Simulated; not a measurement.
# O6CoReSr2, r2SCAN with spin-orbit coupling: a self-consistent calculation at fixed positions

Program: an electronic-structure code (development build), plane waves with its own PAW datasets. The cell is strained, with displaced atoms. It was generated, and needn't be a real material.

## Input

Lengths are in Å, energies in eV and positions fractional. Keys for the starting density, mixing and convergence are left out.

```yaml
crystal:
  lattice:
    - [-0.082254, 5.42063, 0.023422]
    - [5.726692, -0.082254, 0.107645]
    - [2.745288, 2.652449, -3.888401]
  atoms:
    - { symbol: O, position: [0.207069, 0.243886, 0.039282] }
    - { symbol: O, position: [0.282793, 0.750173, 0.014083] }
    - { symbol: O, position: [0.767106, 0.696068, 0.035622] }
    - { symbol: O, position: [0.705667, 0.22099, 0.003193] }
    - { symbol: Co, position: [0.007553, 0.006332, 0.997833] }
    - { symbol: Re, position: [0.485217, 0.505763, 0.032613] }
    - { symbol: Sr, position: [0.755271, 0.227097, 0.492303] }
    - { symbol: Sr, position: [0.263927, 0.763322, 0.48092] }
    - { symbol: O, position: [0.260514, 0.230164, 0.489564] }
    - { symbol: O, position: [0.726938, 0.750901, 0.502777] }
kpoints:
  mp_grid: { grid: [4, 4, 5], shift: [0.5, 0.0, 0.5] }
magnetization:
  noncollinear: true
  spin_orbit: true
scf:
  occupations: { method: fermi_dirac }
hamiltonian:
  pseudopotentials: { kind: paw_fr }
  xc: r2scan
basis:
  ecutwfc: 500
```

## Result

- Free energy: -26504.9068 eV per cell, -2650.4907 eV per atom (its zero depends on the PAW datasets)
- Energy extrapolated to zero smearing: -26504.7915 eV per cell
- Valence electrons: 88
- k-points at the start of the run: 40
- Spin: spinor wavefunctions, with every site's spin moment under 0.01 μB

Electrons near each atom are the smooth valence density's integral over a sphere (radii in Å: O 0.95, Co 1.39, Re 1.40, Sr 1.40). The spheres may overlap, only waves up to 11 Å⁻¹ are summed, and the values aren't ionic charges.

| Atom | Electrons |
|---|---|
| O 1 | 5.75 |
| O 2 | 5.83 |
| O 3 | 5.78 |
| O 4 | 5.70 |
| Co 5 | 17.04 |
| Re 6 | 14.67 |
| Sr 7 | 8.08 |
| Sr 8 | 8.06 |
| O 9 | 5.81 |
| O 10 | 5.70 |

Long-wave Fourier components of the smooth valence density, as its integral over the cell times exp(-iG·r), in electrons:

| h k l | d, Å | Re | Im |
|---|---|---|---|
| 0 1 0 | 4.722 | 5.17 | -0.40 |
| 0 1 1 | 4.552 | 1.32 | 1.92 |
| 1 0 0 | 4.489 | 1.56 | -1.55 |
| 1 0 1 | 4.450 | 3.19 | 0.47 |
| 1 -1 0 | 3.994 | 21.6 | 1.64 |
| 0 0 1 | 3.952 | 21.7 | -6.11 |
| 1 1 1 | 3.877 | 21.2 | -1.52 |
| 0 2 1 | 2.861 | 19.8 | -2.74 |
| 1 -1 1 | 2.837 | 18.9 | -2.41 |
| 1 1 0 | 2.814 | 19.2 | -3.05 |
| 1 -1 -1 | 2.782 | 18.3 | 2.14 |
| 1 1 2 | 2.723 | 17.8 | -1.50 |
| 2 0 1 | 2.709 | 20.2 | -0.12 |
| 1 -2 0 | 2.458 | 2.26 | 0.31 |

A later search on this cell and these settings reached a state 109 meV per atom lower, so the state above isn't the ground state.
